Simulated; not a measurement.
# Au2Pb4Te2S5, BLYP: a self-consistent calculation at fixed positions

Program: an electronic-structure code (development build), plane waves with its own PAW datasets. The cell is a known structure type with other elements put in, then strained and with its atoms displaced. It was generated, and needn't be a real material.

## Input

Lengths are in Å, energies in eV and positions fractional. Keys for the starting density, mixing and convergence are left out.

```yaml
crystal:
  lattice:
    - [2.173404, 3.695029, -0.003284]
    - [-2.105449, 3.655795, 0.009544]
    - [-0.094637, -2.429995, 23.387004]
  atoms:
    - { symbol: Au, position: [0.541602, 0.540924, 0.636493] }
    - { symbol: Au, position: [0.448176, 0.470422, 0.356192] }
    - { symbol: Pb, position: [0.927255, 0.936358, 0.782683] }
    - { symbol: Pb, position: [0.091615, 0.049154, 0.213462] }
    - { symbol: Pb, position: [0.312591, 0.308553, 0.930569] }
    - { symbol: Pb, position: [0.683838, 0.706363, 0.073573] }
    - { symbol: Te, position: [0.903501, 0.840156, 0.571097] }
    - { symbol: Te, position: [0.157243, 0.140393, 0.4397] }
    - { symbol: S, position: [0.224562, 0.221685, 0.705335] }
    - { symbol: S, position: [0.795491, 0.776062, 0.288315] }
    - { symbol: S, position: [0.596091, 0.650021, 0.85029] }
    - { symbol: S, position: [0.409112, 0.339598, 0.151846] }
    - { symbol: S, position: [0.997779, 0.996815, 0.002098] }
kpoints:
  mp_grid: { grid: [5, 5, 1], shift: [0.5, 0.0, 0.5] }
magnetization:
  spin_polarized: false
scf:
  occupations: { method: fermi_dirac }
  lower_state_search: "off"
hamiltonian:
  pseudopotentials: { kind: paw }
  xc: blyp
basis:
  ecutwfc: 420
```

## Result

- Free energy: -92621.0467 eV per cell, -7124.6959 eV per atom (its zero depends on the PAW datasets)
- Energy extrapolated to zero smearing: -92620.9361 eV per cell
- Valence electrons: 156
- k-points at the start of the run: 13
- Spin: not polarised

Electrons near each atom are the smooth valence density's integral over a sphere (radii in Å: Au 1.40, Pb 1.40, Te 1.40, S 1.32). The spheres may overlap, only waves up to 11 Å⁻¹ are summed, and the values aren't ionic charges.

| Atom | Electrons |
|---|---|
| Au 1 | 17.65 |
| Au 2 | 17.54 |
| Pb 3 | 11.85 |
| Pb 4 | 11.89 |
| Pb 5 | 11.84 |
| Pb 6 | 11.86 |
| Te 7 | 13.91 |
| Te 8 | 13.84 |
| S 9 | 5.12 |
| S 10 | 5.13 |
| S 11 | 5.25 |
| S 12 | 5.29 |
| S 13 | 5.27 |

Long-wave Fourier components of the smooth valence density, as its integral over the cell times exp(-iG·r), in electrons:

| h k l | d, Å | Re | Im |
|---|---|---|---|
| 0 0 1 | 23.389 | -12.4 | -0.01 |
| 0 0 2 | 11.694 | -1.59 | -3.20 |
| 0 0 3 | 7.796 | 14.4 | 2.74 |
| 0 0 4 | 5.847 | -21.1 | -1.19 |
| 0 0 5 | 4.678 | 22.6 | -0.10 |
| 0 0 6 | 3.898 | -14.1 | 6.04 |
| 1 0 0 | 3.721 | -3.47 | -4.69 |
| 1 0 -1 | 3.708 | 9.85 | 0.92 |
| 1 1 -1 | 3.670 | -7.67 | -0.61 |
| 0 1 0 | 3.664 | -1.95 | 2.68 |
| 1 1 0 | 3.656 | 15.3 | 1.19 |
| 0 1 -1 | 3.646 | 13.0 | -0.67 |
| 1 0 1 | 3.643 | -10.4 | 5.16 |
| 1 0 -2 | 3.607 | -19.9 | 0.34 |

This state isn't known to be the ground state.
